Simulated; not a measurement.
# Li4Hg4, a composed functional: a self-consistent calculation at fixed positions

Program: an electronic-structure code (development build), plane waves with its own PAW datasets. The cell is strained, with displaced atoms. It was generated, and needn't be a real material.

## Input

Lengths are in Å, energies in eV and positions fractional. Keys for the starting density, mixing and convergence are left out.

```yaml
crystal:
  lattice:
    - [6.497279, 0.033311, -0.020734]
    - [0.033311, 6.535114, -0.018645]
    - [-0.010367, -0.009323, 3.401979]
  atoms:
    - { symbol: Li, position: [0.016408, 0.986853, 0.021706] }
    - { symbol: Li, position: [0.000863, 0.489283, 0.957619] }
    - { symbol: Li, position: [0.489675, 0.971249, 0.009863] }
    - { symbol: Li, position: [0.501268, 0.472713, 0.002217] }
    - { symbol: Hg, position: [0.224042, 0.264315, 0.47302] }
    - { symbol: Hg, position: [0.213776, 0.73209, 0.53784] }
    - { symbol: Hg, position: [0.775733, 0.24792, 0.522938] }
    - { symbol: Hg, position: [0.739567, 0.765658, 0.528784] }
kpoints:
  mp_grid: { grid: [2, 2, 4], shift: [0, 0, 0] }
magnetization:
  spin_polarized: false
scf:
  occupations: { method: fermi_dirac }
hamiltonian:
  pseudopotentials: { kind: paw }
  xc:
    exchange: hjs_pbesol
    correlation: pbesol
    exx: { coeff: 0.154, omega: 0.209 }
basis:
  ecutwfc: 420
```

## Result

The hybrid ran on the mesh above. Its free energy and density were then corrected to a 3×3×5 mesh, by adding the change that a PBEsol run showed between the two meshes.

- Free energy: -55588.5424 eV per cell, -6948.5678 eV per atom (its zero depends on the PAW datasets)
- Valence electrons: 92
- k-points at the start of the run: 12
- Spin: not polarised

Electrons near each atom are the smooth valence density's integral over a sphere (radii in Å: Li 1.40, Hg 1.40). The spheres may overlap, only waves up to 11 Å⁻¹ are summed, and the values aren't ionic charges.

| Atom | Electrons |
|---|---|
| Li 1 | 2.83 |
| Li 2 | 2.95 |
| Li 3 | 2.68 |
| Li 4 | 2.66 |
| Hg 5 | 18.63 |
| Hg 6 | 18.62 |
| Hg 7 | 18.61 |
| Hg 8 | 18.60 |

Long-wave Fourier components of the smooth valence density, as its integral over the cell times exp(-iG·r), in electrons:

| h k l | d, Å | Re | Im |
|---|---|---|---|
| 0 1 0 | 6.535 | -1.64 | -0.06 |
| 1 0 0 | 6.497 | 8.67 | 0.00 |
| 1 1 0 | 4.631 | -1.02 | 1.97 |
| 1 -1 0 | 4.584 | -0.44 | 7.21 |
| 0 0 1 | 3.402 | -46.2 | 5.51 |
| 0 2 0 | 3.267 | -45.2 | 3.65 |
| 2 0 0 | 3.248 | -42.7 | -7.87 |
| 0 1 -1 | 3.024 | 6.59 | 1.11 |
| 1 0 -1 | 3.021 | -2.72 | -1.65 |
| 0 1 1 | 3.011 | -4.29 | -0.34 |
| 1 0 1 | 3.006 | -9.26 | 0.05 |
| 1 2 0 | 2.931 | -8.14 | -2.03 |
| 2 1 0 | 2.921 | 7.79 | 0.94 |
| 1 -2 0 | 2.907 | -3.08 | 0.32 |

This state isn't known to be the ground state.
